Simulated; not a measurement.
# Ba2MnSO6, a composed functional: a self-consistent calculation at fixed positions

Program: an electronic-structure code (development build), plane waves with its own PAW datasets. The cell is a known structure type with other elements put in, at an estimated volume. It was generated, and needn't be a real material.

## Input

Lengths are in Å, energies in eV and positions fractional. Keys for the starting density, mixing and convergence are left out.

```yaml
crystal:
  lattice:
    - [0.0, 4.146, 4.146]
    - [4.146, 0.0, 4.146]
    - [4.146, 4.146, 0.0]
  atoms:
    - { symbol: Ba, position: [0.25, 0.25, 0.25] }
    - { symbol: Ba, position: [0.75, 0.75, 0.75] }
    - { symbol: Mn, position: [0.5, 0.5, 0.5] }
    - { symbol: S, position: [0.0, 0.0, 0.0] }
    - { symbol: O, position: [0.741, 0.259, 0.259] }
    - { symbol: O, position: [0.259, 0.741, 0.259] }
    - { symbol: O, position: [0.259, 0.741, 0.741] }
    - { symbol: O, position: [0.741, 0.259, 0.741] }
    - { symbol: O, position: [0.259, 0.259, 0.741] }
    - { symbol: O, position: [0.741, 0.741, 0.259] }
kpoints:
  mp_grid: { grid: [4, 4, 4], shift: [0.0, 0.0, 0.0] }
magnetization:
  spin_polarized: false
scf:
  occupations: { method: fermi_dirac }
  lower_state_search: "off"
hamiltonian:
  pseudopotentials: { kind: paw }
  xc: { exchange: r2scan, correlation: pbe }
basis:
  ecutwfc: 500
```

## Result

- Free energy: -20147.9562 eV per cell, -2014.7956 eV per atom (its zero depends on the PAW datasets)
- Energy extrapolated to zero smearing: -20147.7771 eV per cell
- Valence electrons: 77
- k-points at the start of the run: 8
- Spin: not polarised

Electrons near each atom are the smooth valence density's integral over a sphere (radii in Å: Ba 1.40, Mn 1.40, S 1.32, O 0.95). The spheres may overlap, only waves up to 11 Å⁻¹ are summed, and the values aren't ionic charges.

| Atom | Electrons |
|---|---|
| Ba 1 | 7.34 |
| Ba 2 | 7.34 |
| Mn 3 | 14.91 |
| S 4 | 4.83 |
| O 5 | 5.58 |
| O 6 | 5.58 |
| O 7 | 5.58 |
| O 8 | 5.58 |
| O 9 | 5.58 |
| O 10 | 5.58 |

Long-wave Fourier components of the smooth valence density, as its integral over the cell times exp(-iG·r), in electrons:

| h k l | d, Å | Re | Im |
|---|---|---|---|
| 0 0 1 | 4.787 | -10.4 | 0.00 |
| 0 1 0 | 4.787 | -10.4 | 0.00 |
| 1 0 0 | 4.787 | -10.4 | 0.00 |
| 1 1 1 | 4.787 | -10.4 | 0.00 |
| 0 1 1 | 4.146 | 15.0 | 0.00 |
| 1 0 1 | 4.146 | 15.0 | 0.00 |
| 1 1 0 | 4.146 | 15.0 | 0.00 |
| 1 2 1 | 2.932 | 9.96 | 0.00 |
| 2 1 1 | 2.932 | 9.96 | 0.00 |
| 0 1 -1 | 2.932 | 9.96 | 0.00 |
| 1 0 -1 | 2.932 | 9.96 | 0.00 |
| 1 1 2 | 2.932 | 9.96 | 0.00 |
| 1 -1 0 | 2.932 | 9.96 | 0.00 |
| 0 1 2 | 2.500 | -7.02 | 0.00 |

This state isn't known to be the ground state.
